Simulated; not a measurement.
# Cu4CdLu, r2SCAN: a self-consistent calculation at fixed positions

Program: an electronic-structure code (development build), plane waves with its own PAW datasets. The cell is a known structure type with other elements put in, at an estimated volume. It was generated, and needn't be a real material.

## Input

Lengths are in Å, energies in eV and positions fractional. Keys for the starting density, mixing and convergence are left out.

```yaml
crystal:
  lattice:
    - [0.0, 3.571356, 3.571356]
    - [3.571356, 0.0, 3.571356]
    - [3.571356, 3.571356, 0.0]
  atoms:
    - { symbol: Cu, position: [0.37413, 0.37413, 0.37413] }
    - { symbol: Cu, position: [0.87761, 0.37413, 0.37413] }
    - { symbol: Cu, position: [0.37413, 0.37413, 0.87761] }
    - { symbol: Cu, position: [0.37413, 0.87761, 0.37413] }
    - { symbol: Cd, position: [0.0, 0.0, 0.0] }
    - { symbol: Lu, position: [0.75, 0.75, 0.75] }
kpoints:
  mp_grid: { grid: [5, 5, 5], shift: [0.0, 0.0, 0.0] }
magnetization:
  spin_polarized: false
scf:
  occupations: { method: fermi_dirac }
  lower_state_search: "off"
hamiltonian:
  pseudopotentials: { kind: paw }
  xc: r2scan
basis:
  ecutwfc: 500
```

## Result

- Free energy: -49538.3738 eV per cell, -8256.3956 eV per atom (its zero depends on the PAW datasets)
- Energy extrapolated to zero smearing: -49538.3166 eV per cell
- Valence electrons: 121
- k-points at the start of the run: 10
- Spin: not polarised

Electrons near each atom are the smooth valence density's integral over a sphere (radii in Å: Cu 1.40, Cd 1.40, Lu 1.40). The spheres may overlap, only waves up to 11 Å⁻¹ are summed, and the values aren't ionic charges.

| Atom | Electrons |
|---|---|
| Cu 1 | 18.77 |
| Cu 2 | 18.77 |
| Cu 3 | 18.77 |
| Cu 4 | 18.77 |
| Cd 5 | 18.83 |
| Lu 6 | 22.86 |

Long-wave Fourier components of the smooth valence density, as its integral over the cell times exp(-iG·r), in electrons:

| h k l | d, Å | Re | Im |
|---|---|---|---|
| 0 0 1 | 4.124 | -6.81 | -3.56 |
| 0 1 0 | 4.124 | -6.81 | -3.56 |
| 1 0 0 | 4.124 | -6.81 | -3.56 |
| 1 1 1 | 4.124 | -6.81 | 3.56 |
| 0 1 1 | 3.571 | -4.51 | 0.00 |
| 1 0 1 | 3.571 | -4.51 | 0.00 |
| 1 1 0 | 3.571 | -4.51 | 0.00 |
| 0 1 -1 | 2.525 | 27.1 | 0.00 |
| 1 0 -1 | 2.525 | 27.1 | 0.00 |
| 1 1 2 | 2.525 | 27.1 | 0.00 |
| 1 2 1 | 2.525 | 27.1 | 0.00 |
| 1 -1 0 | 2.525 | 27.1 | 0.00 |
| 2 1 1 | 2.525 | 27.1 | 0.00 |
| 0 1 2 | 2.154 | 27.1 | -30.4 |

This state isn't known to be the ground state.
